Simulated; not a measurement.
# CsHgCl3, a composed functional: a self-consistent calculation at fixed positions

Program: an electronic-structure code (development build), plane waves with its own PAW datasets. The cell is strained, with displaced atoms. It was generated, and needn't be a real material.

## Input

Lengths are in Å, energies in eV and positions fractional. Keys for the starting density, mixing and convergence are left out.

```yaml
crystal:
  lattice:
    - [5.379932, 0.06781, 0.013058]
    - [0.06781, 5.420016, 0.00582]
    - [0.013058, 0.00582, 5.314606]
  atoms:
    - { symbol: Cs, position: [0.01554, 0.96656, 0.945271] }
    - { symbol: Hg, position: [0.508615, 0.518319, 0.521823] }
    - { symbol: Cl, position: [0.009624, 0.492238, 0.5051] }
    - { symbol: Cl, position: [0.508521, 0.983678, 0.476183] }
    - { symbol: Cl, position: [0.511873, 0.527832, 0.983931] }
kpoints:
  mp_grid: { grid: [4, 4, 4], shift: [0.0, 0.5, 0.0] }
magnetization:
  spin_polarized: false
scf:
  occupations: { method: gaussian, width: 0.1142 }
  lower_state_search: "off"
hamiltonian:
  pseudopotentials: { kind: paw }
  xc: { exchange: slater, correlation: vwn5 }
basis:
  ecutwfc: 420
```

## Result

- Free energy: -22167.2296 eV per cell, -4433.4459 eV per atom (its zero depends on the PAW datasets)
- Energy extrapolated to zero smearing: -22167.2269 eV per cell
- Valence electrons: 50
- k-points at the start of the run: 32
- Spin: not polarised

Electrons near each atom are the smooth valence density's integral over a sphere (radii in Å: Cs 1.40, Hg 1.40, Cl 1.28). The spheres may overlap, only waves up to 11 Å⁻¹ are summed, and the values aren't ionic charges.

| Atom | Electrons |
|---|---|
| Cs 1 | 6.66 |
| Hg 2 | 18.46 |
| Cl 3 | 6.14 |
| Cl 4 | 6.15 |
| Cl 5 | 6.17 |

Long-wave Fourier components of the smooth valence density, as its integral over the cell times exp(-iG·r), in electrons:

| h k l | d, Å | Re | Im |
|---|---|---|---|
| 0 1 0 | 5.419 | -16.4 | 4.54 |
| 1 0 0 | 5.379 | -16.4 | 0.70 |
| 0 0 1 | 5.315 | -16.6 | 4.26 |
| 1 1 0 | 3.866 | 14.1 | -3.30 |
| 0 1 1 | 3.798 | 13.4 | -2.08 |
| 0 1 -1 | 3.790 | 14.4 | 1.58 |
| 1 0 1 | 3.790 | 13.9 | -0.97 |
| 1 0 -1 | 3.771 | 13.8 | -0.63 |
| 1 -1 0 | 3.770 | 14.1 | 1.24 |
| 1 1 1 | 3.134 | 1.65 | 5.36 |
| 1 1 -1 | 3.119 | 1.12 | -1.89 |
| 1 -1 1 | 3.078 | 1.21 | 1.27 |
| 1 -1 -1 | 3.072 | 0.69 | -5.78 |
| 0 2 0 | 2.709 | 21.8 | -1.75 |

This state isn't known to be the ground state.
